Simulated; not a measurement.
# Ga2Rb2S4, r2SCAN: a self-consistent calculation at fixed positions

Program: an electronic-structure code (development build), plane waves with its own PAW datasets. The cell is a known structure type with other elements put in, at an estimated volume. It was generated, and needn't be a real material.

## Input

Lengths are in Å, energies in eV and positions fractional. Keys for the starting density, mixing and convergence are left out.

```yaml
crystal:
  lattice:
    - [3.640124, 5.986995, 0.0]
    - [3.640124, -5.986995, 0.0]
    - [2.261376, 0.0, -5.32746]
  atoms:
    - { symbol: Ga, position: [0.9967, 0.0033, 0.75] }
    - { symbol: Ga, position: [0.0033, 0.9967, 0.25] }
    - { symbol: Rb, position: [0.3547, 0.6453, 0.75] }
    - { symbol: Rb, position: [0.6453, 0.3547, 0.25] }
    - { symbol: S, position: [0.28, 0.08, 0.908] }
    - { symbol: S, position: [0.92, 0.72, 0.592] }
    - { symbol: S, position: [0.72, 0.92, 0.092] }
    - { symbol: S, position: [0.08, 0.28, 0.408] }
kpoints:
  mp_grid: { grid: [3, 3, 4], shift: [0.0, 0.0, 0.5] }
magnetization:
  spin_polarized: false
scf:
  occupations: { method: gaussian, width: 0.1252 }
  lower_state_search: "off"
hamiltonian:
  pseudopotentials: { kind: paw }
  xc: r2scan
basis:
  ecutwfc: 500
```

## Result

- Free energy: -17769.2764 eV per cell, -2221.1595 eV per atom (its zero depends on the PAW datasets)
- Energy extrapolated to zero smearing: -17769.2764 eV per cell
- Valence electrons: 68
- k-points at the start of the run: 12
- Spin: not polarised

Electrons near each atom are the smooth valence density's integral over a sphere (radii in Å: Ga 1.40, Rb 1.40, S 1.32). The spheres may overlap, only waves up to 11 Å⁻¹ are summed, and the values aren't ionic charges.

| Atom | Electrons |
|---|---|
| Ga 1 | 12.58 |
| Ga 2 | 12.58 |
| Rb 3 | 7.43 |
| Rb 4 | 7.43 |
| S 5 | 5.45 |
| S 6 | 5.45 |
| S 7 | 5.45 |
| S 8 | 5.45 |

Long-wave Fourier components of the smooth valence density, as its integral over the cell times exp(-iG·r), in electrons:

| h k l | d, Å | Re | Im |
|---|---|---|---|
| 1 -1 0 | 5.987 | 25.7 | 0.00 |
| 0 1 0 | 5.848 | 21.2 | 0.00 |
| 1 0 0 | 5.848 | 21.2 | 0.00 |
| 0 1 1 | 4.846 | -3.88 | 0.00 |
| 1 0 1 | 4.846 | 3.88 | 0.00 |
| 1 -1 1 | 3.980 | -3.43 | 0.00 |
| 1 -1 -1 | 3.980 | 3.43 | 0.00 |
| 1 -2 0 | 3.429 | 26.3 | 0.00 |
| 2 -1 0 | 3.429 | 26.3 | 0.00 |
| 0 1 -1 | 3.403 | 14.9 | 0.00 |
| 1 0 -1 | 3.403 | -14.9 | 0.00 |
| 1 1 0 | 3.351 | 20.7 | 0.00 |
| 1 -2 -1 | 3.188 | 3.50 | 0.00 |
| 2 -1 1 | 3.188 | -3.50 | 0.00 |

This state isn't known to be the ground state.
